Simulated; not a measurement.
# YAg2In, RPBE: a self-consistent calculation at fixed positions

Program: an electronic-structure code (development build), plane waves with its own PAW datasets. The cell is a known structure type with other elements put in, at an estimated volume. It was generated, and needn't be a real material.

## Input

Lengths are in Å, energies in eV and positions fractional. Keys for the starting density, mixing and convergence are left out.

```yaml
crystal:
  lattice:
    - [0.0, 3.476087, 3.476087]
    - [3.476087, 0.0, 3.476087]
    - [3.476087, 3.476087, 0.0]
  atoms:
    - { symbol: "Y", position: [0.5, 0.5, 0.5] }
    - { symbol: Ag, position: [0.25, 0.25, 0.25] }
    - { symbol: Ag, position: [0.75, 0.75, 0.75] }
    - { symbol: In, position: [0.0, 0.0, 0.0] }
kpoints:
  mp_grid: { grid: [5, 5, 5], shift: [0.0, 0.0, 0.0] }
magnetization:
  spin_polarized: false
scf:
  occupations: { method: cold, width: 0.0178 }
  lower_state_search: "off"
hamiltonian:
  pseudopotentials: { kind: paw }
  xc: rpbe
basis:
  ecutwfc: 420
```

## Result

- Free energy: -24660.1807 eV per cell, -6165.0452 eV per atom (its zero depends on the PAW datasets)
- Energy extrapolated to zero smearing: -24660.1804 eV per cell
- Valence electrons: 62
- k-points at the start of the run: 10
- Spin: not polarised

Electrons near each atom are the smooth valence density's integral over a sphere (radii in Å: Y 1.40, Ag 1.40, In 1.40). The spheres may overlap, only waves up to 11 Å⁻¹ are summed, and the values aren't ionic charges.

| Atom | Electrons |
|---|---|
| Y 1 | 8.89 |
| Ag 2 | 18.13 |
| Ag 3 | 18.13 |
| In 4 | 11.48 |

Long-wave Fourier components of the smooth valence density, as the integral over the cell of the density times exp(-iG·r), in electrons:

| h k l | d, Å | Re | Im |
|---|---|---|---|
| 0 0 1 | 4.014 | 2.45 | 0.00 |
| 0 1 0 | 4.014 | 2.45 | 0.00 |
| 1 0 0 | 4.014 | 2.45 | 0.00 |
| 1 1 1 | 4.014 | 2.45 | 0.00 |
| 0 1 1 | 3.476 | -13.2 | 0.00 |
| 1 0 1 | 3.476 | -13.2 | 0.00 |
| 1 1 0 | 3.476 | -13.2 | 0.00 |
| 0 1 -1 | 2.458 | 31.4 | 0.00 |
| 1 0 -1 | 2.458 | 31.4 | 0.00 |
| 1 1 2 | 2.458 | 31.4 | 0.00 |
| 1 2 1 | 2.458 | 31.4 | 0.00 |
| 1 -1 0 | 2.458 | 31.4 | 0.00 |
| 2 1 1 | 2.458 | 31.4 | 0.00 |
| 1 1 -1 | 2.096 | 1.92 | 0.00 |

This state isn't known to be the ground state.
